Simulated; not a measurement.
# BaB6, a composed functional: a self-consistent calculation at fixed positions

Program: an electronic-structure code (development build), plane waves with its own PAW datasets. The cell is disordered. It was generated, and needn't be a real material.

## Input

Lengths are in Å, energies in eV and positions fractional. Keys for the starting density, mixing and convergence are left out.

```yaml
crystal:
  lattice:
    - [4.639632, 0.743062, 0.270352]
    - [0.300115, 4.535803, 0.089182]
    - [0.838282, -0.616952, 3.784045]
  atoms:
    - { symbol: Ba, position: [0.205719, 0.953062, 0.46414] }
    - { symbol: B, position: [0.734686, 0.583733, 0.513953] }
    - { symbol: B, position: [0.398977, 0.432049, 0.669133] }
    - { symbol: B, position: [0.699299, 0.163378, 0.291865] }
    - { symbol: B, position: [0.397139, 0.372365, 0.121952] }
    - { symbol: B, position: [0.688276, 0.901534, 0.890852] }
    - { symbol: B, position: [0.807338, 0.438354, 0.923406] }
kpoints:
  mp_grid: { grid: [4, 4, 5], shift: [0.5, 0.0, 0.0] }
magnetization:
  spin_polarized: false
scf:
  occupations: { method: fermi_dirac, width: 0.0697 }
  lower_state_search: "off"
hamiltonian:
  pseudopotentials: { kind: paw }
  xc: { exchange: r2scan, correlation: pbe }
basis:
  ecutwfc: 500
```

## Result

- Free energy: -6894.3542 eV per cell, -984.9077 eV per atom (its zero depends on the PAW datasets)
- Energy extrapolated to zero smearing: -6894.3320 eV per cell
- Valence electrons: 28
- k-points at the start of the run: 40
- Spin: not polarised

Electrons near each atom are the smooth valence density's integral over a sphere (radii in Å: Ba 1.40, B 1.15). The spheres may overlap, only waves up to 11 Å⁻¹ are summed, and the values aren't ionic charges.

| Atom | Electrons |
|---|---|
| Ba 1 | 7.73 |
| B 2 | 2.84 |
| B 3 | 2.92 |
| B 4 | 2.96 |
| B 5 | 2.86 |
| B 6 | 2.70 |
| B 7 | 2.66 |

Long-wave Fourier components of the smooth valence density, as its integral over the cell times exp(-iG·r), in electrons:

| h k l | d, Å | Re | Im |
|---|---|---|---|
| 1 0 0 | 4.407 | -2.63 | -0.30 |
| 0 1 0 | 4.352 | 1.33 | -0.94 |
| 0 0 1 | 3.741 | -3.73 | -0.38 |
| 1 1 0 | 3.608 | 2.51 | -1.70 |
| 1 0 1 | 3.348 | -2.09 | 3.95 |
| 0 1 -1 | 3.144 | -1.32 | 0.26 |
| 1 -1 0 | 2.755 | 1.33 | -3.09 |
| 1 1 1 | 2.695 | -1.48 | 1.61 |
| 1 -1 1 | 2.614 | -1.29 | 4.22 |
| 0 1 1 | 2.605 | -2.91 | -2.71 |
| 1 0 -1 | 2.526 | -0.02 | 2.42 |
| 1 1 -1 | 2.508 | -2.20 | 3.47 |
| 2 1 0 | 2.215 | -0.06 | -3.20 |
| 2 0 0 | 2.203 | -2.80 | -0.07 |

This state isn't known to be the ground state.
